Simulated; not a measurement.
# Ca2B4V4, r2SCAN: a self-consistent calculation at fixed positions

Program: an electronic-structure code (development build), plane waves with its own PAW datasets. The cell is a known structure type with other elements put in, at an estimated volume. It was generated, and needn't be a real material.

## Input

Lengths are in Å, energies in eV and positions fractional. Keys for the starting density, mixing and convergence are left out.

```yaml
crystal:
  lattice:
    - [0.0, 4.61391431, 2.91215919]
    - [0.0, -4.61391431, 2.91215919]
    - [5.29601461, 0.0, -2.91215919]
  atoms:
    - { symbol: Ca, position: [0.0, 0.0, 0.0], spin: 0.0 }
    - { symbol: Ca, position: [0.75, 0.25, 0.5], spin: 0.0 }
    - { symbol: B, position: [0.3245, 0.6755, 0.0], spin: 0.0 }
    - { symbol: B, position: [0.6755, 0.3245, 0.0], spin: 0.0 }
    - { symbol: B, position: [0.4255, 0.5745, 0.5], spin: 0.0 }
    - { symbol: B, position: [0.0745, 0.9255, 0.5], spin: 0.0 }
    - { symbol: V, position: [0.3707, 0.3707, 0.7414], spin: 2.0 }
    - { symbol: V, position: [0.6293, 0.6293, 0.2586], spin: 2.0 }
    - { symbol: V, position: [0.3793, 0.8793, 0.7586], spin: -2.0 }
    - { symbol: V, position: [0.1207, 0.6207, 0.2414], spin: -2.0 }
kpoints:
  mp_grid: { grid: [4, 4, 4], shift: [0.0, 0.0, 0.5] }
magnetization:
  spin_polarized: true
scf:
  occupations: { method: fermi_dirac }
hamiltonian:
  pseudopotentials: { kind: paw }
  xc: r2scan
basis:
  ecutwfc: 500
```

## Result

- Free energy: -15937.0288 eV per cell, -1593.7029 eV per atom (its zero depends on the PAW datasets)
- Energy extrapolated to zero smearing: -15936.9745 eV per cell
- Valence electrons: 84
- k-points at the start of the run: 32 (the crystal's symmetry wasn't imposed)
- Spin: collinear
- Total spin moment of the cell: about 0.0 μB

Electrons near each atom are the smooth valence density's integral over a sphere (radii in Å: Ca 1.40, B 1.15, V 1.40). The spheres may overlap, only waves up to 11 Å⁻¹ are summed, and the values aren't ionic charges. The spin moments are the program's own, from other spheres that don't overlap.

| Atom | Electrons | Spin moment, μB |
|---|---|---|
| Ca 1 | 8.49 | 0.00 |
| Ca 2 | 8.49 | 0.00 |
| B 3 | 3.08 | 0.00 |
| B 4 | 3.08 | 0.00 |
| B 5 | 3.08 | 0.00 |
| B 6 | 3.08 | 0.00 |
| V 7 | 12.70 | -0.68 |
| V 8 | 12.70 | 0.68 |
| V 9 | 12.70 | -0.68 |
| V 10 | 12.70 | 0.68 |

Long-wave Fourier components of the smooth valence density, as its integral over the cell times exp(-iG·r), in electrons:

| h k l | d, Å | Re | Im |
|---|---|---|---|
| 0 1 0 | 4.466 | -9.06 | 9.06 |
| 0 1 -1 | 4.466 | -9.06 | -9.06 |
| 1 0 0 | 4.466 | -9.06 | -9.06 |
| 1 0 -1 | 4.466 | -9.06 | 9.06 |
| 1 -1 1 | 3.479 | 6.39 | 0.00 |
| 1 -1 -1 | 3.479 | 6.39 | 0.00 |
| 0 1 1 | 2.870 | 16.4 | 16.4 |
| 0 1 -2 | 2.870 | 16.4 | -16.4 |
| 1 0 1 | 2.870 | 16.4 | -16.4 |
| 1 0 -2 | 2.870 | 16.4 | 16.4 |
| 0 0 2 | 2.648 | -15.3 | 0.00 |
| 1 -2 0 | 2.635 | -2.96 | 2.96 |
| 1 -2 1 | 2.635 | -2.96 | -2.96 |
| 2 -1 0 | 2.635 | -2.96 | 2.96 |

This state isn't known to be the ground state.
